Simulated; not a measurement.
# Pr3Pt3Mg3, r2SCAN: a self-consistent calculation at fixed positions

Program: an electronic-structure code (development build), plane waves with its own PAW datasets. The cell is a slab in vacuum. It was generated, and needn't be a real material.

## Input

Lengths are in Å, energies in eV and positions fractional. Keys for the starting density, mixing and convergence are left out.

```yaml
crystal:
  lattice:
    - [4.199734, 0.0, 0.0]
    - [-0.021558, -7.249833, 0.0]
    - [0.0, 0.0, 22.21910489]
  atoms:
    - { symbol: Pr, position: [0.901484, 0.141311, 0.6089665] }
    - { symbol: Pr, position: [0.945621, 0.761992, 0.48642102] }
    - { symbol: Pr, position: [0.964304, 0.260741, 0.43388252] }
    - { symbol: Pt, position: [0.888495, 0.560071, 0.61744634] }
    - { symbol: Mg, position: [0.394905, 0.799548, 0.61481516] }
    - { symbol: Mg, position: [0.471561, 0.920729, 0.38255367] }
    - { symbol: Mg, position: [0.427404, 0.428144, 0.5400759] }
    - { symbol: Pt, position: [0.450749, 0.069069, 0.51030253] }
    - { symbol: Pt, position: [0.506603, 0.558247, 0.41377326] }
kpoints:
  mp_grid: { grid: [4, 3, 1], shift: [0.0, 0.0, 0.0] }
magnetization:
  spin_polarized: false
scf:
  occupations: { method: gaussian, width: 0.0622 }
hamiltonian:
  pseudopotentials: { kind: paw }
  xc: r2scan
efield:
  axis: 3
  dipole_correction: true
  amplitude: 0.147
basis:
  ecutwfc: 500
```

## Result

- Free energy: -64233.9174 eV per cell, -7137.1019 eV per atom (its zero depends on the PAW datasets)
- Energy extrapolated to zero smearing: -64233.8662 eV per cell
- Valence electrons: 123
- k-points at the start of the run: 7
- Spin: not polarised

Electrons near each atom are the smooth valence density's integral over a sphere (radii in Å: Pr 1.40, Pt 1.40, Mg 1.40). The spheres may overlap, only waves up to 11 Å⁻¹ are summed, and the values aren't ionic charges.

| Atom | Electrons |
|---|---|
| Pr 1 | 10.39 |
| Pr 2 | 10.39 |
| Pr 3 | 10.39 |
| Pt 4 | 16.90 |
| Mg 5 | 8.96 |
| Mg 6 | 8.85 |
| Mg 7 | 9.03 |
| Pt 8 | 17.04 |
| Pt 9 | 16.98 |

Long-wave Fourier components of the smooth valence density, as the integral over the cell of the density times exp(-iG·r), in electrons:

| h k l | d, Å | Re | Im |
|---|---|---|---|
| 0 0 1 | 22.219 | -105 | 8.08 |
| 0 0 2 | 11.110 | 60.0 | -9.67 |
| 0 0 3 | 7.406 | -10.7 | 3.18 |
| 0 1 0 | 7.250 | -6.31 | 5.91 |
| 0 1 1 | 6.892 | 3.45 | -5.52 |
| 0 1 -1 | 6.892 | 4.70 | -0.46 |
| 0 1 2 | 6.071 | 2.05 | -1.87 |
| 0 1 -2 | 6.071 | 1.46 | -5.97 |
| 0 0 4 | 5.555 | -21.9 | 6.96 |
| 0 1 3 | 5.181 | -7.65 | 12.5 |
| 0 1 -3 | 5.181 | -10.2 | 8.47 |
| 0 0 5 | 4.444 | 28.2 | -13.7 |
| 0 1 4 | 4.409 | 11.4 | -19.8 |
| 0 1 -4 | 4.409 | 18.7 | -5.35 |

This state isn't known to be the ground state. Spin polarisation was switched off, and a magnetic state may lie much lower.
